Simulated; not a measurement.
# ErNi2Sb, r2SCAN: a self-consistent calculation at fixed positions

Program: an electronic-structure code (development build), plane waves with its own PAW datasets. The cell is a known structure type with other elements put in, at an estimated volume. It was generated, and needn't be a real material.

## Input

Lengths are in Å, energies in eV and positions fractional. Keys for the starting density, mixing and convergence are left out.

```yaml
crystal:
  lattice:
    - [0.0, 3.232014, 3.232014]
    - [3.232014, 0.0, 3.232014]
    - [3.232014, 3.232014, 0.0]
  atoms:
    - { symbol: Er, position: [0.5, 0.5, 0.5] }
    - { symbol: Ni, position: [0.25, 0.25, 0.25] }
    - { symbol: Ni, position: [0.75, 0.75, 0.75] }
    - { symbol: Sb, position: [0.0, 0.0, 0.0] }
kpoints:
  mp_grid: { grid: [5, 5, 5], shift: [0.0, 0.0, 0.0] }
magnetization:
  spin_polarized: false
scf:
  occupations: { method: cold, width: 0.0391 }
hamiltonian:
  pseudopotentials: { kind: paw }
  xc: r2scan
basis:
  ecutwfc: 500
```

## Result

- Free energy: -30287.6733 eV per cell, -7571.9183 eV per atom (its zero depends on the PAW datasets)
- Energy extrapolated to zero smearing: -30287.6716 eV per cell
- Valence electrons: 73
- k-points at the start of the run: 63 (the crystal's symmetry wasn't imposed)
- Spin: not polarised

Electrons near each atom are the smooth valence density's integral over a sphere (radii in Å: Er 1.40, Ni 1.38, Sb 1.40). The spheres may overlap, only waves up to 11 Å⁻¹ are summed, and the values aren't ionic charges.

| Atom | Electrons |
|---|---|
| Er 1 | 20.20 |
| Ni 2 | 17.60 |
| Ni 3 | 17.60 |
| Sb 4 | 13.23 |

Long-wave Fourier components of the smooth valence density, as the integral over the cell of the density times exp(-iG·r), in electrons:

| h k l | d, Å | Re | Im |
|---|---|---|---|
| 0 0 1 | 3.732 | -6.06 | 0.00 |
| 0 1 0 | 3.732 | -6.06 | 0.00 |
| 1 0 0 | 3.732 | -6.07 | 0.00 |
| 1 1 1 | 3.732 | -6.06 | 0.00 |
| 0 1 1 | 3.232 | -3.66 | 0.00 |
| 1 0 1 | 3.232 | -3.66 | 0.00 |
| 1 1 0 | 3.232 | -3.66 | 0.00 |
| 1 2 1 | 2.285 | 41.8 | 0.00 |
| 2 1 1 | 2.285 | 41.8 | 0.00 |
| 0 1 -1 | 2.285 | 41.8 | 0.00 |
| 1 0 -1 | 2.285 | 41.8 | 0.00 |
| 1 1 2 | 2.285 | 41.8 | 0.00 |
| 1 -1 0 | 2.285 | 41.8 | 0.00 |
| 0 1 2 | 1.949 | -4.27 | 0.00 |

This state isn't known to be the ground state. Spin polarisation was switched off, and a magnetic state may lie much lower.
